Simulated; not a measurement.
# MgCl2, PBE: a self-consistent calculation at fixed positions

Program: an electronic-structure code (development build), plane waves with its own PAW datasets. The cell is a known structure type with other elements put in, at an estimated volume. It was generated, and needn't be a real material.

## Input

Lengths are in Å, energies in eV and positions fractional. Keys for the starting density, mixing and convergence are left out.

```yaml
crystal:
  lattice:
    - [3.666845, 0.0, 0.0]
    - [-1.833423, 3.175584, 0.0]
    - [0.0, 0.0, 6.02479]
  atoms:
    - { symbol: Mg, position: [0.0, 0.0, 0.0] }
    - { symbol: Cl, position: [0.33333, 0.66667, 0.25] }
    - { symbol: Cl, position: [0.66667, 0.33333, 0.75] }
kpoints:
  mp_grid: { grid: [6, 6, 3], shift: [0.0, 0.0, 0.5] }
magnetization:
  spin_polarized: false
scf:
  occupations: { method: cold, width: 0.0598 }
  lower_state_search: "off"
hamiltonian:
  pseudopotentials: { kind: paw }
  xc: pbe
basis:
  ecutwfc: 420
```

## Result

- Free energy: -4088.2648 eV per cell, -1362.7549 eV per atom (its zero depends on the PAW datasets)
- Energy extrapolated to zero smearing: -4088.2648 eV per cell
- Valence electrons: 24
- k-points at the start of the run: 17
- Spin: not polarised

Electrons near each atom are the smooth valence density's integral over a sphere (radii in Å: Mg 1.40, Cl 1.28). The spheres may overlap, only waves up to 11 Å⁻¹ are summed, and the values aren't ionic charges.

| Atom | Electrons |
|---|---|
| Mg 1 | 8.84 |
| Cl 2 | 6.23 |
| Cl 3 | 6.23 |

Long-wave Fourier components of the smooth valence density, as its integral over the cell times exp(-iG·r), in electrons:

| h k l | d, Å | Re | Im |
|---|---|---|---|
| 0 0 1 | 6.025 | 8.75 | 0.00 |
| 1 -1 0 | 3.176 | 3.38 | 0.00 |
| 0 1 0 | 3.176 | 3.38 | 0.00 |
| 1 0 0 | 3.176 | 3.38 | 0.00 |
| 0 1 1 | 2.809 | 12.3 | 0.00 |
| 0 1 -1 | 2.809 | 1.27 | 0.00 |
| 1 0 1 | 2.809 | 1.27 | 0.00 |
| 1 0 -1 | 2.809 | 12.3 | 0.00 |
| 1 -1 1 | 2.809 | 12.3 | 0.00 |
| 1 -1 -1 | 2.809 | 1.27 | 0.00 |
| 1 -1 2 | 2.186 | 8.03 | 0.00 |
| 1 -1 -2 | 2.186 | 7.79 | 0.00 |
| 0 1 2 | 2.186 | 8.03 | 0.00 |
| 0 1 -2 | 2.186 | 7.79 | 0.00 |

This state isn't known to be the ground state.
